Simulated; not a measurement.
# Sc2Si2Sm2, PBE: a self-consistent calculation at fixed positions

Program: an electronic-structure code (development build), plane waves with its own PAW datasets. The cell matches entry 1536911 of the Crystallography Open Database, at 0.965 times its volume per atom.

## Input

Lengths are in Å, energies in eV and positions fractional. Keys for the starting density, mixing and convergence are left out.

```yaml
crystal:
  lattice:
    - [-2.10205865, 2.10205865, 7.6869642]
    - [2.10205865, -2.10205865, 7.6869642]
    - [2.10205865, 2.10205865, -7.6869642]
  atoms:
    - { symbol: Sc, position: [0.5, 0.0, 0.5] }
    - { symbol: Sc, position: [0.0, 0.5, 0.5] }
    - { symbol: Si, position: [0.12, 0.12, 0.0] }
    - { symbol: Si, position: [0.88, 0.88, 0.0] }
    - { symbol: Sm, position: [0.3249, 0.3249, 0.0] }
    - { symbol: Sm, position: [0.6751, 0.6751, 0.0] }
kpoints:
  mp_grid: { grid: [5, 5, 6], shift: [0.0, 0.0, 0.0] }
magnetization:
  spin_polarized: true
scf:
  occupations: { method: fermi_dirac }
hamiltonian:
  pseudopotentials: { kind: paw }
  xc: pbe
basis:
  ecutwfc: 420
```

## Result

- Free energy: -22035.6672 eV per cell, -3672.6112 eV per atom (its zero depends on the PAW datasets)
- Energy extrapolated to zero smearing: -22035.3901 eV per cell
- Valence electrons: 62
- k-points at the start of the run: 48
- Spin: collinear
- Total spin moment of the cell: about 12.1 μB

Electrons near each atom are the smooth valence density's integral over a sphere (radii in Å: Sc 1.40, Si 1.40, Sm 1.40). The spheres may overlap, only waves up to 11 Å⁻¹ are summed, and the values aren't ionic charges. The spin moments are the program's own, from other spheres that don't overlap.

| Atom | Electrons | Spin moment, μB |
|---|---|---|
| Sc 1 | 9.69 | 0.08 |
| Sc 2 | 9.69 | 0.08 |
| Si 3 | 3.41 | -0.07 |
| Si 4 | 3.41 | -0.07 |
| Sm 5 | 13.77 | 5.61 |
| Sm 6 | 13.77 | 5.61 |

Long-wave Fourier components of the smooth valence density, as its integral over the cell times exp(-iG·r), in electrons:

| h k l | d, Å | Re | Im |
|---|---|---|---|
| 1 1 -1 | 7.687 | 3.49 | 0.00 |
| 1 0 -1 | 4.055 | -6.99 | 0.00 |
| 0 1 0 | 4.055 | -6.98 | 0.00 |
| 0 1 -1 | 4.055 | -6.99 | 0.00 |
| 1 0 0 | 4.055 | -6.98 | 0.00 |
| 2 2 -2 | 3.844 | 4.66 | 0.00 |
| 1 2 -2 | 3.250 | 16.7 | 0.00 |
| 1 2 -1 | 3.250 | 16.7 | 0.00 |
| 2 1 -2 | 3.250 | 16.7 | 0.00 |
| 2 1 -1 | 3.250 | 16.7 | 0.00 |
| 1 -1 0 | 2.973 | 7.02 | 0.00 |
| 0 0 1 | 2.973 | 7.02 | 0.00 |
| 0 2 -1 | 2.773 | -21.1 | 0.00 |
| 1 1 -2 | 2.773 | -21.1 | 0.00 |

This state isn't known to be the ground state. An open f shell has many self-consistent states, and a run often ends in a higher one.
